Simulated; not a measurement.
# F8K2Au2, revPBE: a self-consistent calculation at fixed positions

Program: an electronic-structure code (development build), plane waves with its own PAW datasets. The cell is a slab in vacuum. It was generated, and needn't be a real material.

## Input

Lengths are in Å, energies in eV and positions fractional. Keys for the starting density, mixing and convergence are left out.

```yaml
crystal:
  lattice:
    - [8.434544, 0.0, 0.0]
    - [-0.046921, 7.112545, 0.0]
    - [0.0, 0.0, 10.80393]
  atoms:
    - { symbol: F, position: [0.251294, 0.566835, 0.291081] }
    - { symbol: F, position: [0.58509, 0.451259, 0.186814] }
    - { symbol: F, position: [0.918436, 0.567651, 0.293839] }
    - { symbol: F, position: [0.089852, 0.32575, 0.081456] }
    - { symbol: F, position: [0.0846, 0.024715, 0.2354] }
    - { symbol: F, position: [0.418642, 0.90633, 0.12554] }
    - { symbol: F, position: [0.08593, 0.785039, 0.021542] }
    - { symbol: F, position: [0.750723, 0.913477, 0.128088] }
    - { symbol: K, position: [0.334592, 0.557503, 0.054737] }
    - { symbol: K, position: [0.830384, 0.554943, 0.050919] }
    - { symbol: Au, position: [0.580821, 0.060885, 0.05089] }
    - { symbol: Au, position: [0.083226, 0.064004, 0.05333] }
kpoints:
  mp_grid: { grid: [2, 3, 1], shift: [0.0, 0.5, 0.0] }
magnetization:
  spin_polarized: false
scf:
  occupations: { method: gaussian, width: 0.0146 }
  lower_state_search: "off"
hamiltonian:
  pseudopotentials: { kind: paw }
  xc: revpbe
basis:
  ecutwfc: 420
```

## Result

- Free energy: -35868.5021 eV per cell, -2989.0418 eV per atom (its zero depends on the PAW datasets)
- Energy extrapolated to zero smearing: -35868.4988 eV per cell
- Valence electrons: 112
- k-points at the start of the run: 4
- Spin: not polarised

Electrons near each atom are the smooth valence density's integral over a sphere (radii in Å: F 0.96, K 1.40, Au 1.40). The spheres may overlap, only waves up to 11 Å⁻¹ are summed, and the values aren't ionic charges.

| Atom | Electrons |
|---|---|
| F 1 | 6.41 |
| F 2 | 6.53 |
| F 3 | 6.41 |
| F 4 | 6.71 |
| F 5 | 6.54 |
| F 6 | 6.65 |
| F 7 | 6.67 |
| F 8 | 6.63 |
| K 9 | 7.83 |
| K 10 | 7.82 |
| Au 11 | 17.80 |
| Au 12 | 17.92 |

Long-wave Fourier components of the smooth valence density, as its integral over the cell times exp(-iG·r), in electrons:

| h k l | d, Å | Re | Im |
|---|---|---|---|
| 0 0 1 | 10.804 | 71.8 | -58.5 |
| 1 0 0 | 8.434 | 11.3 | -7.29 |
| 0 1 0 | 7.112 | 14.5 | 2.83 |
| 1 0 1 | 6.648 | -0.62 | -7.75 |
| 1 0 -1 | 6.648 | 6.41 | 2.97 |
| 0 1 1 | 5.941 | 26.6 | -3.62 |
| 0 1 -1 | 5.941 | 20.5 | -2.28 |
| 1 -1 0 | 5.455 | -0.68 | -0.17 |
| 1 1 0 | 5.420 | -0.07 | 0.57 |
| 0 0 2 | 5.402 | 23.6 | -47.9 |
| 1 -1 1 | 4.870 | 0.75 | -0.46 |
| 1 -1 -1 | 4.870 | -0.55 | 3.47 |
| 1 1 1 | 4.844 | -2.79 | -1.94 |
| 1 1 -1 | 4.844 | 0.43 | -0.24 |

This state isn't known to be the ground state.
